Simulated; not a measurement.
# Cl6B2Br, a composed functional: a self-consistent calculation at fixed positions

Program: an electronic-structure code (development build), plane waves with its own PAW datasets. The cell is a crystal's, with a point defect. It was generated, and needn't be a real material.

## Input

Lengths are in Å, energies in eV and positions fractional. Keys for the starting density, mixing and convergence are left out.

```yaml
crystal:
  lattice:
    - [6.722933, -0.061078, -0.012602]
    - [-3.414361, 5.651939, 0.048517]
    - [-0.013503, 0.052232, 7.052819]
  atoms:
    - { symbol: Cl, position: [0.287609, 0.9773, 0.270038] }
    - { symbol: Cl, position: [0.34051, 0.383195, 0.733311] }
    - { symbol: Cl, position: [0.975475, 0.295371, 0.247625] }
    - { symbol: Cl, position: [0.622505, 0.973025, 0.734038] }
    - { symbol: Cl, position: [0.677888, 0.672106, 0.287238] }
    - { symbol: Cl, position: [0.010713, 0.659146, 0.728646] }
    - { symbol: B, position: [0.373767, 0.709857, 0.250553] }
    - { symbol: B, position: [0.691395, 0.33653, 0.768115] }
    - { symbol: Br, position: [0.068386, 0.977244, 0.059297] }
kpoints:
  mp_grid: { grid: [2, 2, 2], shift: [0, 0, 0] }
magnetization:
  spin_polarized: false
scf:
  occupations: { method: fermi_dirac }
hamiltonian:
  pseudopotentials: { kind: paw }
  xc:
    exchange: pbe
    correlation: pbe
    exx: [{ coeff: 0.171, omega: 1.019 }, { coeff: 0.085 }]
basis:
  ecutwfc: 420
```

## Result

The hybrid ran on the mesh above. Its free energy and density were then corrected to a 3×3×3 mesh, by adding the change that a PBE run showed between the two meshes.

- Free energy: -9569.0518 eV per cell, -1063.2280 eV per atom (its zero depends on the PAW datasets)
- Valence electrons: 55
- k-points at the start of the run: 8
- Spin: not polarised

Electrons near each atom are the smooth valence density's integral over a sphere (radii in Å: Cl 1.28, B 1.15, Br 1.40). The spheres may overlap, only waves up to 11 Å⁻¹ are summed, and the values aren't ionic charges.

| Atom | Electrons |
|---|---|
| Cl 1 | 6.25 |
| Cl 2 | 6.00 |
| Cl 3 | 6.06 |
| Cl 4 | 6.02 |
| Cl 5 | 6.09 |
| Cl 6 | 6.07 |
| B 7 | 1.98 |
| B 8 | 1.94 |
| Br 9 | 6.12 |

Long-wave Fourier components of the smooth valence density, as its integral over the cell times exp(-iG·r), in electrons:

| h k l | d, Å | Re | Im |
|---|---|---|---|
| 0 0 1 | 7.052 | 1.48 | -2.05 |
| 1 -1 0 | 5.817 | 2.19 | -1.29 |
| 1 0 0 | 5.723 | 3.03 | -2.45 |
| 0 1 0 | 5.620 | 2.95 | 3.13 |
| 1 -1 -1 | 4.511 | 1.99 | 1.71 |
| 1 -1 1 | 4.464 | 3.18 | -5.39 |
| 1 0 1 | 4.454 | 2.50 | -6.01 |
| 1 0 -1 | 4.434 | 6.36 | 2.08 |
| 0 1 1 | 4.427 | 6.12 | -5.63 |
| 0 1 -1 | 4.364 | 2.30 | 3.48 |
| 0 0 2 | 3.526 | -24.3 | -2.13 |
| 2 -1 0 | 3.361 | -7.37 | -5.04 |
| 1 -2 0 | 3.299 | -8.74 | -2.29 |
| 1 1 0 | 3.247 | -3.68 | -3.03 |

This state isn't known to be the ground state.
